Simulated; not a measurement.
# Co2F4, PBE: a self-consistent calculation at fixed positions

Program: an electronic-structure code (development build), plane waves with its own PAW datasets. The cell is strained, with displaced atoms. It was generated, and needn't be a real material.

## Input

Lengths are in Å, energies in eV and positions fractional. Keys for the starting density, mixing and convergence are left out.

```yaml
crystal:
  lattice:
    - [4.553783, -0.001218, 0.010348]
    - [-0.001218, 4.564824, -0.006549]
    - [0.007003, -0.004431, 3.086761]
  atoms:
    - { symbol: Co, position: [0.978709, 0.99127, 0.018639] }
    - { symbol: Co, position: [0.505608, 0.491403, 0.492012] }
    - { symbol: F, position: [0.320914, 0.29114, 0.99523] }
    - { symbol: F, position: [0.190664, 0.805795, 0.516239] }
    - { symbol: F, position: [0.695505, 0.69037, 0.989696] }
    - { symbol: F, position: [0.818776, 0.172259, 0.548569] }
kpoints:
  mp_grid: { grid: [4, 4, 6], shift: [0.0, 0.5, 0.0] }
magnetization:
  spin_polarized: false
scf:
  occupations: { method: fermi_dirac }
  lower_state_search: "off"
hamiltonian:
  pseudopotentials: { kind: paw }
  xc: pbe
basis:
  ecutwfc: 420
```

## Result

- Free energy: -13482.8914 eV per cell, -2247.1486 eV per atom (its zero depends on the PAW datasets)
- Energy extrapolated to zero smearing: -13482.7948 eV per cell
- Valence electrons: 62
- k-points at the start of the run: 48
- Spin: not polarised

Electrons near each atom are the smooth valence density's integral over a sphere (radii in Å: Co 1.39, F 0.96). The spheres may overlap, only waves up to 11 Å⁻¹ are summed, and the values aren't ionic charges.

| Atom | Electrons |
|---|---|
| Co 1 | 17.22 |
| Co 2 | 16.82 |
| F 3 | 6.71 |
| F 4 | 6.71 |
| F 5 | 6.74 |
| F 6 | 6.76 |

Long-wave Fourier components of the smooth valence density, as the integral over the cell of the density times exp(-iG·r), in electrons:

| h k l | d, Å | Re | Im |
|---|---|---|---|
| 0 1 0 | 4.565 | 1.20 | 0.14 |
| 1 0 0 | 4.554 | -0.03 | 2.52 |
| 1 -1 0 | 3.225 | 29.2 | -0.61 |
| 1 1 0 | 3.223 | 28.2 | 3.06 |
| 0 0 1 | 3.087 | 0.19 | 0.63 |
| 1 0 1 | 2.561 | 14.4 | 1.50 |
| 0 1 -1 | 2.560 | 15.2 | 0.65 |
| 0 1 1 | 2.554 | 16.6 | 0.55 |
| 1 0 -1 | 2.550 | 16.1 | 1.72 |
| 0 2 0 | 2.282 | 8.08 | 0.65 |
| 2 0 0 | 2.277 | 8.40 | 3.11 |
| 1 -1 1 | 2.236 | 13.9 | -2.14 |
| 1 1 1 | 2.231 | -15.3 | 1.13 |
| 1 1 -1 | 2.228 | -15.8 | 1.68 |

This state isn't known to be the ground state. Spin polarisation was switched off, and a magnetic state may lie much lower.
